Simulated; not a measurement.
# CdNi3N, LDA: a self-consistent calculation at fixed positions

Program: an electronic-structure code (development build), plane waves with its own PAW datasets. The cell matches entry 1563188 of the Crystallography Open Database, at 1.040 times its volume per atom.

## Input

Lengths are in Å, energies in eV and positions fractional. Keys for the starting density, mixing and convergence are left out.

```yaml
crystal:
  lattice:
    - [3.898593, 0.0, 0.0]
    - [0.0, 3.898593, 0.0]
    - [0.0, 0.0, 3.898593]
  atoms:
    - { symbol: Cd, position: [0.0, 0.0, 0.0] }
    - { symbol: Ni, position: [0.0, 0.5, 0.5] }
    - { symbol: Ni, position: [0.5, 0.0, 0.5] }
    - { symbol: Ni, position: [0.5, 0.5, 0.0] }
    - { symbol: "N", position: [0.5, 0.5, 0.5] }
kpoints:
  mp_grid: { grid: [5, 5, 5], shift: [0.5, 0.5, 0.5] }
magnetization:
  spin_polarized: false
scf:
  occupations: { method: cold, width: 0.0375 }
  lower_state_search: "off"
hamiltonian:
  pseudopotentials: { kind: paw }
  xc: lda
basis:
  ecutwfc: 420
```

## Result

- Free energy: -25812.3839 eV per cell, -5162.4768 eV per atom (its zero depends on the PAW datasets)
- Energy extrapolated to zero smearing: -25812.3833 eV per cell
- Valence electrons: 79
- k-points at the start of the run: 10
- Spin: not polarised

Electrons near each atom are the smooth valence density's integral over a sphere (radii in Å: Cd 1.40, Ni 1.38, N 1.02). The spheres may overlap, only waves up to 11 Å⁻¹ are summed, and the values aren't ionic charges.

| Atom | Electrons |
|---|---|
| Cd 1 | 18.91 |
| Ni 2 | 17.98 |
| Ni 3 | 17.98 |
| Ni 4 | 17.98 |
| N 5 | 4.94 |

Long-wave Fourier components of the smooth valence density, as its integral over the cell times exp(-iG·r), in electrons:

| h k l | d, Å | Re | Im |
|---|---|---|---|
| 0 0 1 | 3.899 | -3.38 | 0.00 |
| 0 1 0 | 3.899 | -3.38 | 0.00 |
| 1 0 0 | 3.899 | -3.38 | 0.00 |
| 0 1 1 | 2.757 | 2.61 | 0.00 |
| 0 1 -1 | 2.757 | 2.61 | 0.00 |
| 1 0 1 | 2.757 | 2.61 | 0.00 |
| 1 0 -1 | 2.757 | 2.61 | 0.00 |
| 1 1 0 | 2.757 | 2.61 | 0.00 |
| 1 -1 0 | 2.757 | 2.61 | 0.00 |
| 1 1 1 | 2.251 | 42.5 | 0.00 |
| 1 1 -1 | 2.251 | 42.5 | 0.00 |
| 1 -1 1 | 2.251 | 42.5 | 0.00 |
| 1 -1 -1 | 2.251 | 42.5 | 0.00 |
| 0 0 2 | 1.949 | 41.6 | 0.00 |

This state isn't known to be the ground state.
